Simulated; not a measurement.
# N2Br2H8, a composed functional: a self-consistent calculation at fixed positions

Program: an electronic-structure code (development build), plane waves with its own PAW datasets. The cell is a known structure type with other elements put in, at an estimated volume, with no exact symmetry. It was generated, and needn't be a real material.

## Input

Lengths are in Å, energies in eV and positions fractional. Keys for the starting density, mixing and convergence are left out.

```yaml
crystal:
  lattice:
    - [5.98134883, 6.284e-05, 0.00012467]
    - [6.284e-05, 5.98172384, -0.00063954]
    - [8.919e-05, -0.00045407, 4.24705714]
  atoms:
    - { symbol: "N", position: [0.993962, 0.983928, 0.999556] }
    - { symbol: "N", position: [0.500919, 0.499627, 0.965323] }
    - { symbol: Br, position: [0.017129, 0.504814, 0.478035] }
    - { symbol: Br, position: [0.503113, 0.008159, 0.535495] }
    - { symbol: H, position: [0.000523, 0.152252, 0.177295] }
    - { symbol: H, position: [0.340904, 0.513317, 0.118972] }
    - { symbol: H, position: [0.019924, 0.84401, 0.174555] }
    - { symbol: H, position: [0.656976, 0.503888, 0.149663] }
    - { symbol: H, position: [0.493221, 0.360953, 0.853107] }
    - { symbol: H, position: [0.847934, 0.992373, 0.877018] }
    - { symbol: H, position: [0.48917, 0.629301, 0.890473] }
    - { symbol: H, position: [0.154708, 0.992259, 0.842884] }
kpoints:
  mp_grid: { grid: [3, 3, 4], shift: [0.5, 0.5, 0.0] }
magnetization:
  spin_polarized: false
scf:
  occupations: { method: fermi_dirac }
  lower_state_search: "off"
hamiltonian:
  pseudopotentials: { kind: paw }
  xc:
    exchange: { pbe: { weight: 1.0, kappa: 1.008, mu: 0.1505 } }
    correlation: { pbe: { weight: 1.0, beta: 0.0625 } }
basis:
  ecutwfc: 420
```

## Result

- Free energy: -6384.4033 eV per cell, -532.0336 eV per atom (its zero depends on the PAW datasets)
- Energy extrapolated to zero smearing: -6384.4033 eV per cell
- Valence electrons: 32
- k-points at the start of the run: 19
- Spin: not polarised

Electrons near each atom are the smooth valence density's integral over a sphere (radii in Å: N 1.02, Br 1.40, H 0.66). The spheres may overlap, only waves up to 11 Å⁻¹ are summed, and the values aren't ionic charges.

| Atom | Electrons |
|---|---|
| N 1 | 5.28 |
| N 2 | 5.64 |
| Br 3 | 6.04 |
| Br 4 | 6.07 |
| H 5 | 0.61 |
| H 6 | 0.71 |
| H 7 | 0.75 |
| H 8 | 0.64 |
| H 9 | 1.05 |
| H 10 | 0.93 |
| H 11 | 1.35 |
| H 12 | 0.70 |

Long-wave Fourier components of the smooth valence density, as its integral over the cell times exp(-iG·r), in electrons:

| h k l | d, Å | Re | Im |
|---|---|---|---|
| 0 1 0 | 5.982 | -0.13 | 0.46 |
| 1 0 0 | 5.981 | -0.04 | -0.52 |
| 0 0 1 | 4.247 | 2.39 | 1.09 |
| 1 1 0 | 4.230 | 2.33 | 1.55 |
| 1 -1 0 | 4.229 | 2.14 | -0.10 |
| 0 1 -1 | 3.463 | -0.33 | -0.52 |
| 1 0 1 | 3.463 | -0.20 | -2.63 |
| 1 0 -1 | 3.463 | -0.23 | 3.43 |
| 0 1 1 | 3.463 | -0.06 | 1.71 |
| 1 -1 1 | 2.997 | 14.0 | 0.41 |
| 1 1 -1 | 2.997 | 14.1 | -0.51 |
| 1 1 1 | 2.997 | 13.8 | 0.44 |
| 1 -1 -1 | 2.997 | 13.8 | -0.75 |
| 0 2 0 | 2.991 | 14.1 | 0.19 |

This state isn't known to be the ground state.
